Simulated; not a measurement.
# ReAs6Rb2, LDA: a self-consistent calculation at fixed positions

Program: an electronic-structure code (development build), plane waves with its own PAW datasets. The cell is a known structure type with other elements put in, at an estimated volume. It was generated, and needn't be a real material.

## Input

Lengths are in Å, energies in eV and positions fractional. Keys for the starting density, mixing and convergence are left out.

```yaml
crystal:
  lattice:
    - [3.31885246, 5.74841823, 0.0]
    - [-3.31885246, 5.74841823, 0.0]
    - [0.0, 0.0, 5.1722665]
  atoms:
    - { symbol: Re, position: [0.0, 0.0, 0.0] }
    - { symbol: As, position: [0.3254, 0.8373, 0.2299] }
    - { symbol: As, position: [0.8373, 0.3254, 0.2299] }
    - { symbol: As, position: [0.8373, 0.8373, 0.2299] }
    - { symbol: As, position: [0.1627, 0.1627, 0.7701] }
    - { symbol: As, position: [0.1627, 0.6746, 0.7701] }
    - { symbol: As, position: [0.6746, 0.1627, 0.7701] }
    - { symbol: Rb, position: [0.3333, 0.3334, 0.2955] }
    - { symbol: Rb, position: [0.6667, 0.6666, 0.7045] }
kpoints:
  mp_grid: { grid: [3, 3, 4], shift: [0.0, 0.0, 0.0] }
magnetization:
  spin_polarized: false
scf:
  occupations: { method: fermi_dirac }
  lower_state_search: "off"
hamiltonian:
  pseudopotentials: { kind: paw }
  xc: lda
basis:
  ecutwfc: 420
```

## Result

- Free energy: -45586.7372 eV per cell, -5065.1930 eV per atom (its zero depends on the PAW datasets)
- Energy extrapolated to zero smearing: -45586.6663 eV per cell
- Valence electrons: 123
- k-points at the start of the run: 14
- Spin: not polarised

Electrons near each atom are the smooth valence density's integral over a sphere (radii in Å: Re 1.40, As 1.40, Rb 1.40). The spheres may overlap, only waves up to 11 Å⁻¹ are summed, and the values aren't ionic charges.

| Atom | Electrons |
|---|---|
| Re 1 | 15.09 |
| As 2 | 14.18 |
| As 3 | 14.18 |
| As 4 | 14.18 |
| As 5 | 14.18 |
| As 6 | 14.18 |
| As 7 | 14.18 |
| Rb 8 | 7.56 |
| Rb 9 | 7.56 |

Long-wave Fourier components of the smooth valence density, as its integral over the cell times exp(-iG·r), in electrons:

| h k l | d, Å | Re | Im |
|---|---|---|---|
| 0 1 0 | 5.748 | 21.0 | 0.00 |
| 1 0 0 | 5.748 | 21.0 | 0.00 |
| 1 1 0 | 5.748 | 21.0 | 0.00 |
| 0 0 1 | 5.172 | 17.9 | 0.00 |
| 0 1 1 | 3.845 | 23.3 | 0.00 |
| 0 1 -1 | 3.845 | 3.79 | 0.00 |
| 1 0 1 | 3.845 | 23.3 | 0.00 |
| 1 0 -1 | 3.845 | 3.79 | 0.00 |
| 1 1 1 | 3.845 | 3.79 | 0.00 |
| 1 1 -1 | 3.845 | 23.3 | 0.00 |
| 1 2 0 | 3.319 | -2.60 | 0.00 |
| 1 -1 0 | 3.319 | -2.60 | 0.00 |
| 2 1 0 | 3.319 | -2.60 | 0.00 |
| 0 2 0 | 2.874 | -25.0 | 0.00 |

This state isn't known to be the ground state.
